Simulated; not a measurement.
# Sb8Pd8, PBE: a self-consistent calculation at fixed positions

Program: an electronic-structure code (development build), plane waves with its own PAW datasets. The cell is disordered. It was generated, and needn't be a real material.

## Input

Lengths are in Å, energies in eV and positions fractional. Keys for the starting density, mixing and convergence are left out.

```yaml
crystal:
  lattice:
    - [6.310701, 0.217063, -0.778098]
    - [-0.13891, 6.676218, -0.144616]
    - [-0.762106, 0.103743, 7.870071]
  atoms:
    - { symbol: Sb, position: [0.449436, 0.994747, 0.613072] }
    - { symbol: Sb, position: [0.450357, 0.384787, 0.390145] }
    - { symbol: Sb, position: [0.945224, 0.962933, 0.925011] }
    - { symbol: Sb, position: [0.0766, 0.577967, 0.86262] }
    - { symbol: Sb, position: [0.03997, 0.831823, 0.581095] }
    - { symbol: Sb, position: [0.875123, 0.638669, 0.136325] }
    - { symbol: Sb, position: [0.532409, 0.868672, 0.955919] }
    - { symbol: Sb, position: [0.672623, 0.965548, 0.350818] }
    - { symbol: Pd, position: [0.740319, 0.244678, 0.112491] }
    - { symbol: Pd, position: [0.405823, 0.595024, 0.684109] }
    - { symbol: Pd, position: [0.126693, 0.21076, 0.715745] }
    - { symbol: Pd, position: [0.100646, 0.137013, 0.362523] }
    - { symbol: Pd, position: [0.284544, 0.768075, 0.317547] }
    - { symbol: Pd, position: [0.718268, 0.299265, 0.762952] }
    - { symbol: Pd, position: [0.307368, 0.16854, 0.08859] }
    - { symbol: Pd, position: [0.885144, 0.461675, 0.465607] }
kpoints:
  mp_grid: { grid: [3, 3, 3], shift: [0.5, 0.5, 0.0] }
magnetization:
  spin_polarized: false
scf:
  occupations: { method: fermi_dirac }
  lower_state_search: "off"
hamiltonian:
  pseudopotentials: { kind: paw }
  xc: pbe
basis:
  ecutwfc: 420
```

## Result

- Free energy: -107657.0502 eV per cell, -6728.5656 eV per atom (its zero depends on the PAW datasets)
- Energy extrapolated to zero smearing: -107656.9167 eV per cell
- Valence electrons: 264
- k-points at the start of the run: 14
- Spin: not polarised

Electrons near each atom are the smooth valence density's integral over a sphere (radii in Å: Sb 1.40, Pd 1.40). The spheres may overlap, only waves up to 11 Å⁻¹ are summed, and the values aren't ionic charges.

| Atom | Electrons |
|---|---|
| Sb 1 | 13.31 |
| Sb 2 | 13.08 |
| Sb 3 | 13.27 |
| Sb 4 | 13.21 |
| Sb 5 | 13.33 |
| Sb 6 | 13.20 |
| Sb 7 | 13.21 |
| Sb 8 | 13.19 |
| Pd 9 | 17.27 |
| Pd 10 | 17.32 |
| Pd 11 | 17.35 |
| Pd 12 | 17.37 |
| Pd 13 | 17.28 |
| Pd 14 | 17.24 |
| Pd 15 | 17.24 |
| Pd 16 | 17.22 |

Long-wave Fourier components of the smooth valence density, as its integral over the cell times exp(-iG·r), in electrons:

| h k l | d, Å | Re | Im |
|---|---|---|---|
| 0 0 1 | 7.719 | -13.9 | 2.88 |
| 0 1 0 | 6.678 | 14.9 | -18.1 |
| 1 0 0 | 6.210 | 11.7 | -8.01 |
| 1 0 -1 | 5.450 | -4.58 | 14.7 |
| 0 1 -1 | 5.058 | 11.0 | 6.78 |
| 0 1 1 | 5.043 | 9.05 | -14.2 |
| 1 1 0 | 4.582 | 6.41 | -13.6 |
| 1 -1 0 | 4.514 | -18.8 | -8.01 |
| 1 0 1 | 4.396 | 6.40 | 21.2 |
| 1 1 -1 | 4.255 | -13.1 | 2.41 |
| 1 -1 -1 | 4.191 | 11.8 | -0.28 |
| 0 0 2 | 3.860 | -7.76 | 5.21 |
| 1 1 1 | 3.687 | -12.3 | 23.4 |
| 1 -1 1 | 3.657 | -15.5 | -2.69 |

This state isn't known to be the ground state.
